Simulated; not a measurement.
# Te4Ga2Li2, r2SCAN: a self-consistent calculation at fixed positions

Program: an electronic-structure code (development build), plane waves with its own PAW datasets. The cell is a known structure type with other elements put in, at an estimated volume. It was generated, and needn't be a real material.

## Input

Lengths are in Å, energies in eV and positions fractional. Keys for the starting density, mixing and convergence are left out.

```yaml
crystal:
  lattice:
    - [0.0, 6.428749, 0.0]
    - [6.428749, 0.0, 0.0]
    - [3.214374, 3.214374, -5.916104]
  atoms:
    - { symbol: Te, position: [0.375, 0.35577, 0.75] }
    - { symbol: Te, position: [0.64423, 0.125, 0.25] }
    - { symbol: Te, position: [0.875, 0.89423, 0.75] }
    - { symbol: Te, position: [0.10577, 0.625, 0.25] }
    - { symbol: Ga, position: [0.0, 0.0, 0.0] }
    - { symbol: Ga, position: [0.75, 0.25, 0.5] }
    - { symbol: Li, position: [0.5, 0.5, 0.0] }
    - { symbol: Li, position: [0.25, 0.75, 0.5] }
kpoints:
  mp_grid: { grid: [3, 3, 3], shift: [0.0, 0.0, 0.0] }
magnetization:
  spin_polarized: false
scf:
  occupations: { method: fermi_dirac }
  lower_state_search: "off"
hamiltonian:
  pseudopotentials: { kind: paw }
  xc: r2scan
basis:
  ecutwfc: 500
```

## Result

- Free energy: -35976.0440 eV per cell, -4497.0055 eV per atom (its zero depends on the PAW datasets)
- Energy extrapolated to zero smearing: -35976.0440 eV per cell
- Valence electrons: 96
- k-points at the start of the run: 6
- Spin: not polarised

Electrons near each atom are the smooth valence density's integral over a sphere (radii in Å: Te 1.40, Ga 1.40, Li 1.40). The spheres may overlap, only waves up to 11 Å⁻¹ are summed, and the values aren't ionic charges.

| Atom | Electrons |
|---|---|
| Te 1 | 14.21 |
| Te 2 | 14.21 |
| Te 3 | 14.21 |
| Te 4 | 14.21 |
| Ga 5 | 11.98 |
| Ga 6 | 11.98 |
| Li 7 | 2.61 |
| Li 8 | 2.61 |

Long-wave Fourier components of the smooth valence density, as its integral over the cell times exp(-iG·r), in electrons:

| h k l | d, Å | Re | Im |
|---|---|---|---|
| 0 1 0 | 5.649 | 11.3 | -11.3 |
| 0 1 1 | 5.649 | 11.3 | 11.3 |
| 1 0 0 | 5.649 | 11.3 | 11.3 |
| 1 0 1 | 5.649 | 11.3 | -11.3 |
| 1 1 0 | 3.605 | 23.7 | 43.2 |
| 1 1 2 | 3.605 | 23.7 | -43.2 |
| 1 -1 1 | 3.605 | 23.7 | 43.2 |
| 1 -1 -1 | 3.605 | 23.7 | -43.2 |
| 0 1 -1 | 3.362 | 5.75 | 5.75 |
| 1 0 -1 | 3.362 | 5.75 | -5.75 |
| 0 1 2 | 3.362 | 5.75 | -5.75 |
| 1 0 2 | 3.362 | 5.75 | 5.75 |
| 0 2 1 | 3.214 | -16.8 | 0.00 |
| 2 0 1 | 3.214 | -16.8 | 0.00 |

This state isn't known to be the ground state.
